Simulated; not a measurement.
# F12P4, a composed functional: a self-consistent calculation at fixed positions

Program: an electronic-structure code (development build), plane waves with its own PAW datasets. The cell is a known structure type with other elements put in, then strained and with its atoms displaced. It was generated, and needn't be a real material.

## Input

Lengths are in Å, energies in eV and positions fractional. Keys for the starting density, mixing and convergence are left out.

```yaml
crystal:
  lattice:
    - [6.056032, -0.00136, 0.001863]
    - [-0.001484, 6.604254, -0.001916]
    - [0.001327, -0.001251, 4.315619]
  atoms:
    - { symbol: F, position: [0.0551, 0.236473, 0.893188] }
    - { symbol: F, position: [0.511995, 0.749612, 0.370273] }
    - { symbol: F, position: [0.508027, 0.252874, 0.631602] }
    - { symbol: F, position: [0.971912, 0.735151, 0.126074] }
    - { symbol: F, position: [0.165028, 0.081241, 0.321654] }
    - { symbol: F, position: [0.339425, 0.910717, 0.885506] }
    - { symbol: F, position: [0.663916, 0.446905, 0.128646] }
    - { symbol: F, position: [0.859886, 0.553346, 0.60567] }
    - { symbol: F, position: [0.819288, 0.949569, 0.646902] }
    - { symbol: F, position: [0.632041, 0.082734, 0.11619] }
    - { symbol: F, position: [0.335292, 0.5591, 0.870309] }
    - { symbol: F, position: [0.156784, 0.415604, 0.324155] }
    - { symbol: P, position: [0.339602, 0.218186, 0.055332] }
    - { symbol: P, position: [0.117692, 0.782346, 0.557328] }
    - { symbol: P, position: [0.861518, 0.251477, 0.443288] }
    - { symbol: P, position: [0.634642, 0.7548, 0.961741] }
kpoints:
  mp_grid: { grid: [3, 3, 4], shift: [0.0, 0.0, 0.0] }
magnetization:
  spin_polarized: false
scf:
  occupations: { method: fermi_dirac, width: 0.0161 }
  lower_state_search: "off"
hamiltonian:
  pseudopotentials: { kind: paw }
  xc: { exchange: rpw86, correlation: lda }
basis:
  ecutwfc: 420
```

## Result

- Free energy: -13018.9173 eV per cell, -813.6823 eV per atom (its zero depends on the PAW datasets)
- Energy extrapolated to zero smearing: -13018.9173 eV per cell
- Valence electrons: 104
- k-points at the start of the run: 19
- Spin: not polarised

Electrons near each atom are the smooth valence density's integral over a sphere (radii in Å: F 0.96, P 1.39). The spheres may overlap, only waves up to 11 Å⁻¹ are summed, and the values aren't ionic charges.

| Atom | Electrons |
|---|---|
| F 1 | 6.73 |
| F 2 | 6.68 |
| F 3 | 6.66 |
| F 4 | 6.66 |
| F 5 | 6.78 |
| F 6 | 6.72 |
| F 7 | 6.66 |
| F 8 | 6.66 |
| F 9 | 6.68 |
| F 10 | 6.71 |
| F 11 | 6.64 |
| F 12 | 6.69 |
| P 13 | 4.75 |
| P 14 | 3.66 |
| P 15 | 3.71 |
| P 16 | 4.00 |

Long-wave Fourier components of the smooth valence density, as its integral over the cell times exp(-iG·r), in electrons:

| h k l | d, Å | Re | Im |
|---|---|---|---|
| 0 1 0 | 6.604 | 0.14 | -1.99 |
| 1 0 0 | 6.056 | -0.77 | -1.10 |
| 1 -1 0 | 4.465 | 1.79 | -0.09 |
| 1 1 0 | 4.463 | -5.44 | -1.60 |
| 0 0 1 | 4.316 | 4.66 | -3.12 |
| 0 1 -1 | 3.614 | 2.09 | -1.65 |
| 0 1 1 | 3.612 | 0.16 | 1.40 |
| 1 0 1 | 3.516 | -5.20 | -5.87 |
| 1 0 -1 | 3.514 | -4.56 | -3.11 |
| 0 2 0 | 3.302 | -0.35 | -1.86 |
| 1 -1 1 | 3.104 | -4.66 | -1.27 |
| 1 1 1 | 3.102 | -0.73 | 3.13 |
| 1 1 -1 | 3.102 | 8.10 | -4.52 |
| 1 -1 -1 | 3.102 | -1.51 | 1.55 |

This state isn't known to be the ground state.
